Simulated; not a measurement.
# PbTiO3, PBE0: a self-consistent calculation at fixed positions

Program: an electronic-structure code (development build), plane waves with its own PAW datasets. The cell matches entry 9011193 of the Crystallography Open Database, at 0.992 times its volume per atom.

## Input

Lengths are in Å, energies in eV and positions fractional. Keys for the starting density, mixing and convergence are left out.

```yaml
crystal:
  lattice:
    - [3.95988566, 0.0, 0.0]
    - [0.0, 3.95988566, 0.0]
    - [0.0, 0.0, 3.95988566]
  atoms:
    - { symbol: Pb, position: [0.0, 0.0, 0.0], spin: 0.0 }
    - { symbol: Ti, position: [0.5, 0.5, 0.5], spin: 1.0 }
    - { symbol: O, position: [0.5, 0.5, 0.0], spin: 0.0 }
    - { symbol: O, position: [0.5, 0.0, 0.5], spin: 0.0 }
    - { symbol: O, position: [0.0, 0.5, 0.5], spin: 0.0 }
kpoints:
  mp_grid: { grid: [3, 3, 3], shift: [0, 0, 0] }
magnetization:
  spin_polarized: true
scf:
  occupations: { method: gaussian, width: 0.1467 }
hamiltonian:
  pseudopotentials: { kind: paw }
  xc: pbe0
basis:
  ecutwfc: 420
```

## Result

The hybrid ran on the mesh above. Its free energy and density were then corrected to a 5×5×5 mesh, by adding the change that a PBE run showed between the two meshes.

- Free energy: -16112.2267 eV per cell, -3222.4453 eV per atom (its zero depends on the PAW datasets)
- Valence electrons: 44
- k-points at the start of the run: 4
- Spin: collinear, with every site's spin moment under 0.01 μB

Electrons near each atom are the smooth valence density's integral over a sphere (radii in Å: Pb 1.40, Ti 1.40, O 0.95). The spheres may overlap, only waves up to 11 Å⁻¹ are summed, and the values aren't ionic charges.

| Atom | Electrons |
|---|---|
| Pb 1 | 11.74 |
| Ti 2 | 11.72 |
| O 3 | 5.73 |
| O 4 | 5.73 |
| O 5 | 5.73 |

Long-wave Fourier components of the smooth valence density, as its integral over the cell times exp(-iG·r), in electrons:

| h k l | d, Å | Re | Im |
|---|---|---|---|
| 0 0 1 | 3.960 | -4.32 | 0.00 |
| 0 1 0 | 3.960 | -4.32 | 0.00 |
| 1 0 0 | 3.960 | -4.32 | 0.00 |
| 0 1 1 | 2.800 | 9.28 | 0.00 |
| 0 1 -1 | 2.800 | 9.28 | 0.00 |
| 1 0 1 | 2.800 | 9.28 | 0.00 |
| 1 0 -1 | 2.800 | 9.28 | 0.00 |
| 1 1 0 | 2.800 | 9.28 | 0.00 |
| 1 -1 0 | 2.800 | 9.28 | 0.00 |
| 1 1 1 | 2.286 | 10.6 | 0.00 |
| 1 1 -1 | 2.286 | 10.6 | 0.00 |
| 1 -1 1 | 2.286 | 10.6 | 0.00 |
| 1 -1 -1 | 2.286 | 10.6 | 0.00 |
| 0 0 2 | 1.980 | 17.9 | 0.00 |

This state isn't known to be the ground state. A hybrid can settle in a wrong state on a partly filled d or f shell, so these values are doubtful.
